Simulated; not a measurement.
# Au2Ho2, PBE: a self-consistent calculation at fixed positions

Program: an electronic-structure code (development build), plane waves with its own PAW datasets. The cell is strained, with displaced atoms. It was generated, and needn't be a real material.

## Input

Lengths are in Å, energies in eV and positions fractional. Keys for the starting density, mixing and convergence are left out.

```yaml
crystal:
  lattice:
    - [3.777227, -0.028841, -3.662963]
    - [0.009945, 3.385309, 0.038786]
    - [3.549085, 0.048731, 3.434821]
  atoms:
    - { symbol: Au, position: [0.080127, 0.073439, 0.013832] }
    - { symbol: Au, position: [0.504981, 0.039723, 0.595145] }
    - { symbol: Ho, position: [0.046576, 0.582609, 0.549653] }
    - { symbol: Ho, position: [0.471349, 0.605398, 0.093127] }
kpoints:
  mp_grid: { grid: [4, 5, 4], shift: [0.5, 0.5, 0.5] }
magnetization:
  spin_polarized: false
scf:
  occupations: { method: fermi_dirac }
  lower_state_search: "off"
hamiltonian:
  pseudopotentials: { kind: paw }
  xc: pbe
basis:
  ecutwfc: 420
```

## Result

- Free energy: -48935.0619 eV per cell, -12233.7655 eV per atom (its zero depends on the PAW datasets)
- Energy extrapolated to zero smearing: -48934.3927 eV per cell
- Valence electrons: 80
- k-points at the start of the run: 40
- Spin: not polarised

Electrons near each atom are the smooth valence density's integral over a sphere (radii in Å: Au 1.40, Ho 1.40). The spheres may overlap, only waves up to 11 Å⁻¹ are summed, and the values aren't ionic charges.

| Atom | Electrons |
|---|---|
| Au 1 | 18.03 |
| Au 2 | 17.95 |
| Ho 3 | 19.07 |
| Ho 4 | 19.16 |

Long-wave Fourier components of the smooth valence density, as its integral over the cell times exp(-iG·r), in electrons:

| h k l | d, Å | Re | Im |
|---|---|---|---|
| 1 0 0 | 5.259 | -2.47 | -15.6 |
| 0 0 1 | 4.936 | 0.61 | 3.23 |
| 1 0 1 | 3.658 | -4.33 | -0.88 |
| 1 0 -1 | 3.543 | -2.41 | -8.97 |
| 0 1 0 | 3.385 | -0.17 | 7.37 |
| 1 -1 0 | 2.862 | -3.82 | 4.00 |
| 1 1 0 | 2.831 | -1.75 | -2.63 |
| 0 1 1 | 2.818 | 6.71 | 5.21 |
| 0 1 -1 | 2.765 | -0.33 | -9.28 |
| 2 0 0 | 2.629 | 37.4 | -11.8 |
| 1 1 1 | 2.493 | 21.7 | -36.7 |
| 1 -1 1 | 2.476 | 41.3 | -2.79 |
| 1 -1 -1 | 2.475 | 27.8 | 25.0 |
| 0 0 2 | 2.468 | 26.9 | -28.1 |

This state isn't known to be the ground state.
